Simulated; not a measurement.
# CePb3, PBE: a self-consistent calculation at fixed positions

Program: an electronic-structure code (development build), plane waves with its own PAW datasets. The cell is a known structure type with other elements put in, then strained and with its atoms displaced. It was generated, and needn't be a real material.

## Input

Lengths are in Å, energies in eV and positions fractional. Keys for the starting density, mixing and convergence are left out.

```yaml
crystal:
  lattice:
    - [4.969344, 0.017214, -0.168489]
    - [0.017214, 4.994477, 0.142755]
    - [-0.168489, 0.142755, 4.917075]
  atoms:
    - { symbol: Ce, position: [0.007755, 0.026401, 0.975702] }
    - { symbol: Pb, position: [0.979197, 0.511247, 0.49394] }
    - { symbol: Pb, position: [0.491349, 0.033336, 0.513616] }
    - { symbol: Pb, position: [0.472588, 0.447932, 0.998282] }
kpoints:
  mp_grid: { grid: [4, 4, 4], shift: [0.0, 0.0, 0.0] }
magnetization:
  spin_polarized: false
scf:
  occupations: { method: fermi_dirac }
  lower_state_search: "off"
hamiltonian:
  pseudopotentials: { kind: paw }
  xc: pbe
basis:
  ecutwfc: 420
```

## Result

- Free energy: -42295.8772 eV per cell, -10573.9693 eV per atom (its zero depends on the PAW datasets)
- Energy extrapolated to zero smearing: -42295.7542 eV per cell
- Valence electrons: 54
- k-points at the start of the run: 36
- Spin: not polarised

Electrons near each atom are the smooth valence density's integral over a sphere (radii in Å: Ce 1.40, Pb 1.40). The spheres may overlap, only waves up to 11 Å⁻¹ are summed, and the values aren't ionic charges.

| Atom | Electrons |
|---|---|
| Ce 1 | 9.32 |
| Pb 2 | 12.04 |
| Pb 3 | 12.06 |
| Pb 4 | 12.07 |

Long-wave Fourier components of the smooth valence density, as its integral over the cell times exp(-iG·r), in electrons:

| h k l | d, Å | Re | Im |
|---|---|---|---|
| 0 1 0 | 4.988 | -2.45 | -6.35 |
| 1 0 0 | 4.960 | -2.63 | -1.44 |
| 0 0 1 | 4.902 | -2.76 | 1.87 |
| 1 0 -1 | 3.613 | -2.99 | -2.23 |
| 0 1 1 | 3.602 | -2.08 | -0.75 |
| 1 1 0 | 3.535 | -4.07 | 3.71 |
| 1 -1 0 | 3.500 | -2.64 | -4.62 |
| 0 1 -1 | 3.399 | -2.92 | -4.27 |
| 1 0 1 | 3.373 | -2.82 | -2.64 |
| 1 -1 -1 | 2.977 | 26.1 | 2.37 |
| 1 1 -1 | 2.878 | 24.5 | 1.46 |
| 1 1 1 | 2.857 | 24.2 | 2.20 |
| 1 -1 1 | 2.736 | 23.5 | 2.84 |
| 0 2 0 | 2.494 | 19.1 | -0.73 |

This state isn't known to be the ground state.
